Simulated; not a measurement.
# Te, PBE: a self-consistent calculation at fixed positions

Program: an electronic-structure code (development build), plane waves with its own PAW datasets. The system is an isolated atom, molecule or cluster in a periodic box.

## Input

Lengths are in Å, energies in eV and positions fractional. Keys for the starting density, mixing and convergence are left out.

```yaml
crystal:
  lattice:
    - [9.455073, 0.0, 0.0]
    - [0.0, 9.664039, 0.0]
    - [0.0, 0.0, 9.976749]
  atoms:
    - { symbol: Te, position: [0.5, 0.5, 0.5], spin: 2.0 }
kpoints:
  mp_grid: { grid: [1, 1, 1], shift: [0.0, 0.0, 0.0] }
magnetization:
  spin_polarized: true
scf:
  occupations: { method: fermi_dirac, width: 0.0287 }
hamiltonian:
  pseudopotentials: { kind: paw }
  xc: pbe
basis:
  ecutwfc: 420
```

## Result

- Free energy: -6977.5419 eV per cell, -6977.5419 eV per atom (its zero depends on the PAW datasets)
- Energy extrapolated to zero smearing: -6977.5380 eV per cell
- Valence electrons: 16
- k-points at the start of the run: 1 (the crystal's symmetry wasn't imposed)
- Spin: collinear
- Total spin moment of the cell: about 2.0 μB

Electrons near each atom are the smooth valence density's integral over a sphere (radii in Å: Te 1.40). The spheres may overlap, only waves up to 11 Å⁻¹ are summed, and the values aren't ionic charges. The spin moments are the program's own, from other spheres that don't overlap.

| Atom | Electrons | Spin moment, μB |
|---|---|---|
| Te 1 | 13.82 | 2.00 |

Long-wave Fourier components of the smooth valence density, as its integral over the cell times exp(-iG·r), in electrons:

| h k l | d, Å | Re | Im |
|---|---|---|---|
| 0 0 1 | 9.977 | -15.0 | 0.00 |
| 0 1 0 | 9.664 | -15.0 | 0.00 |
| 1 0 0 | 9.455 | -15.0 | 0.00 |
| 0 1 1 | 6.941 | 14.2 | 0.00 |
| 0 1 -1 | 6.941 | 14.1 | 0.00 |
| 1 0 1 | 6.863 | 14.2 | 0.00 |
| 1 0 -1 | 6.863 | 14.0 | 0.00 |
| 1 1 0 | 6.758 | 14.0 | 0.00 |
| 1 -1 0 | 6.758 | 14.2 | 0.00 |
| 1 1 1 | 5.595 | -13.4 | 0.00 |
| 1 1 -1 | 5.595 | -13.1 | 0.00 |
| 1 -1 1 | 5.595 | -13.4 | 0.00 |
| 1 -1 -1 | 5.595 | -13.4 | 0.00 |
| 0 0 2 | 4.988 | 12.7 | 0.00 |

This state isn't known to be the ground state.
